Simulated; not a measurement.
# Ni5Er, PBE: a self-consistent calculation at fixed positions

Program: an electronic-structure code (development build), plane waves with its own PAW datasets. The cell is a known structure type with other elements put in, then strained and with its atoms displaced. It was generated, and needn't be a real material.

## Input

Lengths are in Å, energies in eV and positions fractional. Keys for the starting density, mixing and convergence are left out.

```yaml
crystal:
  lattice:
    - [2.397925, 4.148304, -0.014404]
    - [-2.42145, 4.161886, -0.047356]
    - [0.026329, -0.028491, 3.84967]
  atoms:
    - { symbol: Ni, position: [0.51713, 0.474841, 0.494241] }
    - { symbol: Ni, position: [0.490771, 0.055954, 0.502318] }
    - { symbol: Ni, position: [0.006255, 0.455605, 0.474908] }
    - { symbol: Er, position: [0.999295, 0.009691, 0.017173] }
    - { symbol: Ni, position: [0.323267, 0.349073, 0.983761] }
    - { symbol: Ni, position: [0.664037, 0.685732, 0.999153] }
kpoints:
  mp_grid: { grid: [4, 4, 5], shift: [0.5, 0.0, 0.0] }
magnetization:
  spin_polarized: false
scf:
  occupations: { method: fermi_dirac }
  lower_state_search: "off"
hamiltonian:
  pseudopotentials: { kind: paw }
  xc: pbe
basis:
  ecutwfc: 420
```

## Result

- Free energy: -41285.0663 eV per cell, -6880.8444 eV per atom (its zero depends on the PAW datasets)
- Energy extrapolated to zero smearing: -41284.6467 eV per cell
- Valence electrons: 112
- k-points at the start of the run: 40
- Spin: not polarised

Electrons near each atom are the smooth valence density's integral over a sphere (radii in Å: Ni 1.38, Er 1.40). The spheres may overlap, only waves up to 11 Å⁻¹ are summed, and the values aren't ionic charges.

| Atom | Electrons |
|---|---|
| Ni 1 | 18.16 |
| Ni 2 | 18.29 |
| Ni 3 | 18.12 |
| Er 4 | 20.15 |
| Ni 5 | 18.13 |
| Ni 6 | 17.86 |

Long-wave Fourier components of the smooth valence density, as its integral over the cell times exp(-iG·r), in electrons:

| h k l | d, Å | Re | Im |
|---|---|---|---|
| 0 1 0 | 4.179 | -13.4 | -11.4 |
| 1 0 0 | 4.159 | -12.8 | -0.35 |
| 1 1 0 | 4.155 | -13.4 | 1.72 |
| 0 0 1 | 3.849 | 1.75 | -2.89 |
| 0 1 -1 | 2.859 | 13.9 | 10.6 |
| 1 1 -1 | 2.845 | 13.9 | -0.45 |
| 1 0 1 | 2.831 | 15.7 | -4.45 |
| 1 0 -1 | 2.819 | 13.4 | 3.42 |
| 0 1 1 | 2.804 | 14.5 | 11.2 |
| 1 1 1 | 2.803 | 10.2 | -2.08 |
| 1 -1 0 | 2.409 | 25.1 | 0.16 |
| 1 2 0 | 2.407 | 24.8 | 4.98 |
| 2 1 0 | 2.396 | 24.0 | -5.83 |
| 0 2 0 | 2.089 | 27.3 | 3.19 |

This state isn't known to be the ground state.
